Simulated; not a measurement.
# Cs2Au2Te2, a composed functional: a self-consistent calculation at fixed positions

Program: an electronic-structure code (development build), plane waves with its own PAW datasets. The cell is strained, with displaced atoms. It was generated, and needn't be a real material.

## Input

Lengths are in Å, energies in eV and positions fractional. Keys for the starting density, mixing and convergence are left out.

```yaml
crystal:
  lattice:
    - [6.057088, -0.043058, -0.03165]
    - [-0.036929, 5.276743, -0.13952]
    - [-0.036548, -0.187843, 7.179554]
  atoms:
    - { symbol: Cs, position: [0.244395, 0.500001, 0.708017] }
    - { symbol: Cs, position: [0.750778, 0.505931, 0.292141] }
    - { symbol: Au, position: [0.992669, 0.998507, 0.001747] }
    - { symbol: Au, position: [0.500084, 0.993172, 0.000757] }
    - { symbol: Te, position: [0.249478, 0.001172, 0.291065] }
    - { symbol: Te, position: [0.750864, 0.997616, 0.702978] }
kpoints:
  mp_grid: { grid: [3, 4, 3], shift: [0.0, 0.5, 0.5] }
magnetization:
  spin_polarized: false
scf:
  occupations: { method: fermi_dirac }
  lower_state_search: "off"
hamiltonian:
  pseudopotentials: { kind: paw }
  xc: { exchange: { slater: 0.59, b88: 0.41 }, correlation: pbe }
basis:
  ecutwfc: 420
```

## Result

- Free energy: -50707.9485 eV per cell, -8451.3248 eV per atom (its zero depends on the PAW datasets)
- Energy extrapolated to zero smearing: -50707.9482 eV per cell
- Valence electrons: 88
- k-points at the start of the run: 18
- Spin: not polarised

Electrons near each atom are the smooth valence density's integral over a sphere (radii in Å: Cs 1.40, Au 1.40, Te 1.40). The spheres may overlap, only waves up to 11 Å⁻¹ are summed, and the values aren't ionic charges.

| Atom | Electrons |
|---|---|
| Cs 1 | 6.67 |
| Cs 2 | 6.67 |
| Au 3 | 17.89 |
| Au 4 | 17.87 |
| Te 5 | 14.19 |
| Te 6 | 14.17 |

Long-wave Fourier components of the smooth valence density, as the integral over the cell of the density times exp(-iG·r), in electrons:

| h k l | d, Å | Re | Im |
|---|---|---|---|
| 0 0 1 | 7.172 | 23.1 | -0.41 |
| 1 0 0 | 6.056 | 0.37 | 0.79 |
| 0 1 0 | 5.271 | 46.5 | 1.17 |
| 1 0 -1 | 4.652 | 13.6 | 0.17 |
| 1 0 1 | 4.603 | -13.7 | 0.34 |
| 0 1 -1 | 4.358 | 26.0 | 1.06 |
| 0 1 1 | 4.144 | 25.2 | 0.33 |
| 1 -1 0 | 4.005 | 0.35 | 1.14 |
| 1 1 0 | 3.948 | -0.53 | 0.19 |
| 0 0 2 | 3.586 | 1.31 | -1.12 |
| 1 -1 1 | 3.546 | -28.2 | 0.45 |
| 1 1 -1 | 3.529 | 28.1 | -0.10 |
| 1 -1 -1 | 3.449 | 27.3 | 0.91 |
| 1 1 1 | 3.392 | -26.8 | -0.31 |

This state isn't known to be the ground state.
